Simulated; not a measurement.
# Au3Ca3As3, a composed functional: a self-consistent calculation at fixed positions

Program: an electronic-structure code (development build), plane waves with its own PAW datasets. The cell is a known structure type with other elements put in, then strained and with its atoms displaced. It was generated, and needn't be a real material.

## Input

Lengths are in Å, energies in eV and positions fractional. Keys for the starting density, mixing and convergence are left out.

```yaml
crystal:
  lattice:
    - [7.183865, -0.071738, -0.137051]
    - [-3.654059, 6.107871, 0.054724]
    - [-0.081234, -0.009446, 4.230101]
  atoms:
    - { symbol: Au, position: [0.265798, 0.019377, 0.992434] }
    - { symbol: Au, position: [0.775345, 0.773477, 0.017804] }
    - { symbol: Au, position: [0.018812, 0.237598, 0.955926] }
    - { symbol: Ca, position: [0.597426, 0.029665, 0.511063] }
    - { symbol: Ca, position: [0.429635, 0.420704, 0.523259] }
    - { symbol: Ca, position: [0.979678, 0.551884, 0.482704] }
    - { symbol: As, position: [0.346871, 0.68003, 0.960886] }
    - { symbol: As, position: [0.6593, 0.365923, 0.027572] }
    - { symbol: As, position: [0.015665, 0.983013, 0.513955] }
kpoints:
  mp_grid: { grid: [3, 3, 4], shift: [0.0, 0.0, 0.5] }
magnetization:
  spin_polarized: false
scf:
  occupations: { method: fermi_dirac }
  lower_state_search: "off"
hamiltonian:
  pseudopotentials: { kind: paw }
  xc: { exchange: r2scan, correlation: pbesol }
basis:
  ecutwfc: 500
```

## Result

- Free energy: -59625.6280 eV per cell, -6625.0698 eV per atom (its zero depends on the PAW datasets)
- Energy extrapolated to zero smearing: -59625.6197 eV per cell
- Valence electrons: 132
- k-points at the start of the run: 18
- Spin: not polarised

Electrons near each atom are the smooth valence density's integral over a sphere (radii in Å: Au 1.40, Ca 1.40, As 1.40). The spheres may overlap, only waves up to 11 Å⁻¹ are summed, and the values aren't ionic charges.

| Atom | Electrons |
|---|---|
| Au 1 | 17.96 |
| Au 2 | 17.98 |
| Au 3 | 17.90 |
| Ca 4 | 8.46 |
| Ca 5 | 8.53 |
| Ca 6 | 8.52 |
| As 7 | 14.17 |
| As 8 | 14.38 |
| As 9 | 14.30 |

Long-wave Fourier components of the smooth valence density, as the integral over the cell of the density times exp(-iG·r), in electrons:

| h k l | d, Å | Re | Im |
|---|---|---|---|
| 1 -1 0 | 6.235 | 16.5 | -5.25 |
| 1 0 0 | 6.125 | 9.94 | -0.89 |
| 0 1 0 | 6.071 | 12.0 | -1.45 |
| 0 0 1 | 4.228 | 34.1 | 5.78 |
| 2 -1 0 | 3.589 | 17.7 | 14.6 |
| 1 -2 0 | 3.557 | 15.7 | -11.1 |
| 1 -1 -1 | 3.550 | 9.36 | 0.19 |
| 1 0 -1 | 3.538 | -11.8 | -3.81 |
| 1 1 0 | 3.495 | 10.1 | -14.9 |
| 0 1 -1 | 3.478 | -3.48 | -0.84 |
| 0 1 1 | 3.461 | 0.30 | 3.22 |
| 1 -1 1 | 3.450 | -5.54 | 1.15 |
| 1 0 1 | 3.423 | 1.53 | 0.01 |
| 2 -2 0 | 3.118 | -2.83 | -4.33 |

This state isn't known to be the ground state.
